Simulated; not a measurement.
# Ni2Te2, PBE0: a self-consistent calculation at fixed positions

Program: an electronic-structure code (development build), plane waves with its own PAW datasets. The cell is a known structure type with other elements put in, at an estimated volume. It was generated, and needn't be a real material.

## Input

Lengths are in Å, energies in eV and positions fractional. Keys for the starting density, mixing and convergence are left out.

```yaml
crystal:
  lattice:
    - [3.982693, 0.0, 0.0]
    - [-1.991347, 3.449116, 0.0]
    - [0.0, 0.0, 6.213642]
  atoms:
    - { symbol: Ni, position: [0.0, 0.0, 0.0], spin: 2.0 }
    - { symbol: Ni, position: [0.0, 0.0, 0.5], spin: -2.0 }
    - { symbol: Te, position: [0.33333, 0.66667, 0.25], spin: 0.0 }
    - { symbol: Te, position: [0.66666, 0.33333, 0.75], spin: 0.0 }
kpoints:
  mp_grid: { grid: [5, 5, 3], shift: [0, 0, 0] }
magnetization:
  spin_polarized: true
scf:
  occupations: { method: fermi_dirac }
hamiltonian:
  pseudopotentials: { kind: paw }
  xc: pbe0
basis:
  ecutwfc: 420
```

## Result

- Free energy: -25644.0845 eV per cell, -6411.0211 eV per atom (its zero depends on the PAW datasets)
- Energy extrapolated to zero smearing: -25644.0842 eV per cell
- Valence electrons: 68
- k-points at the start of the run: 12
- Spin: collinear
- Total spin moment of the cell: about 0.0 μB

Electrons near each atom are the smooth valence density's integral over a sphere (radii in Å: Ni 1.38, Te 1.40). The spheres may overlap, only waves up to 11 Å⁻¹ are summed, and the values aren't ionic charges. The spin moments are the program's own, from other spheres that don't overlap.

| Atom | Electrons | Spin moment, μB |
|---|---|---|
| Ni 1 | 17.20 | -1.31 |
| Ni 2 | 17.20 | 1.31 |
| Te 3 | 14.19 | 0.00 |
| Te 4 | 14.19 | 0.00 |

Long-wave Fourier components of the smooth valence density, as its integral over the cell times exp(-iG·r), in electrons:

| h k l | d, Å | Re | Im |
|---|---|---|---|
| 0 1 0 | 3.449 | 18.2 | 0.00 |
| 1 -1 0 | 3.449 | 18.2 | 0.00 |
| 1 0 0 | 3.449 | 18.2 | 0.00 |
| 0 0 2 | 3.107 | 8.17 | 0.00 |
| 0 1 1 | 3.016 | 16.3 | 0.00 |
| 0 1 -1 | 3.016 | -16.3 | 0.00 |
| 1 -1 1 | 3.016 | 16.3 | 0.00 |
| 1 -1 -1 | 3.016 | -16.3 | 0.00 |
| 1 0 1 | 3.016 | -16.3 | 0.00 |
| 1 0 -1 | 3.016 | 16.3 | 0.00 |
| 1 -1 2 | 2.308 | 30.4 | 0.00 |
| 1 -1 -2 | 2.308 | 30.4 | 0.00 |
| 0 1 2 | 2.308 | 30.4 | 0.00 |
| 0 1 -2 | 2.308 | 30.4 | 0.00 |

This state isn't known to be the ground state.
